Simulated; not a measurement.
# Li4Ag2Sn2, a composed functional: a self-consistent calculation at fixed positions

Program: an electronic-structure code (development build), plane waves with its own PAW datasets. The cell is strained, with displaced atoms. It was generated, and needn't be a real material.

## Input

Lengths are in Å, energies in eV and positions fractional. Keys for the starting density, mixing and convergence are left out.

```yaml
crystal:
  lattice:
    - [-3.372893, -0.151959, 3.447361]
    - [3.348668, -0.016222, 3.423136]
    - [0.135737, 6.574821, -0.168181]
  atoms:
    - { symbol: Li, position: [0.919672, 0.004388, 0.437466] }
    - { symbol: Li, position: [0.464014, 0.494667, 0.01669] }
    - { symbol: Ag, position: [0.992249, 0.503288, 0.754742] }
    - { symbol: Ag, position: [0.473087, 0.99126, 0.29162] }
    - { symbol: Li, position: [0.989076, 0.504939, 0.20854] }
    - { symbol: Li, position: [0.440861, 0.985848, 0.743301] }
    - { symbol: Sn, position: [0.933968, 0.985272, 0.034624] }
    - { symbol: Sn, position: [0.504076, 0.501551, 0.454365] }
kpoints:
  mp_grid: { grid: [4, 4, 3], shift: [0.0, 0.0, 0.5] }
magnetization:
  spin_polarized: false
scf:
  occupations: { method: fermi_dirac }
  lower_state_search: "off"
hamiltonian:
  pseudopotentials: { kind: paw }
  xc: { exchange: r2scan, correlation: pbe }
basis:
  ecutwfc: 500
```

## Result

- Free energy: -28105.8429 eV per cell, -3513.2304 eV per atom (its zero depends on the PAW datasets)
- Energy extrapolated to zero smearing: -28105.8021 eV per cell
- Valence electrons: 78
- k-points at the start of the run: 26
- Spin: not polarised

Electrons near each atom are the smooth valence density's integral over a sphere (radii in Å: Li 1.40, Ag 1.40, Sn 1.40). The spheres may overlap, only waves up to 11 Å⁻¹ are summed, and the values aren't ionic charges.

| Atom | Electrons |
|---|---|
| Li 1 | 2.84 |
| Li 2 | 2.57 |
| Ag 3 | 17.97 |
| Ag 4 | 18.24 |
| Li 5 | 2.81 |
| Li 6 | 2.50 |
| Sn 7 | 12.28 |
| Sn 8 | 12.32 |

Long-wave Fourier components of the smooth valence density, as the integral over the cell of the density times exp(-iG·r), in electrons:

| h k l | d, Å | Re | Im |
|---|---|---|---|
| 0 0 1 | 6.565 | -3.00 | -6.72 |
| 1 0 0 | 4.814 | -0.72 | 2.78 |
| 0 1 0 | 4.787 | -0.09 | 2.48 |
| 1 0 -1 | 4.006 | 20.8 | -22.4 |
| 0 1 -1 | 3.879 | 9.64 | 25.4 |
| 0 1 1 | 3.857 | 10.7 | -24.1 |
| 1 0 1 | 3.769 | 18.2 | 27.7 |
| 1 1 0 | 3.432 | -10.3 | 1.17 |
| 1 -1 0 | 3.359 | -9.96 | 0.88 |
| 0 0 2 | 3.282 | -10.1 | 8.42 |
| 1 1 -1 | 3.106 | 2.32 | 10.1 |
| 1 -1 -1 | 3.041 | 1.82 | 7.78 |
| 1 1 1 | 2.981 | 1.36 | -0.72 |
| 1 -1 1 | 2.942 | 3.24 | -2.80 |

This state isn't known to be the ground state.
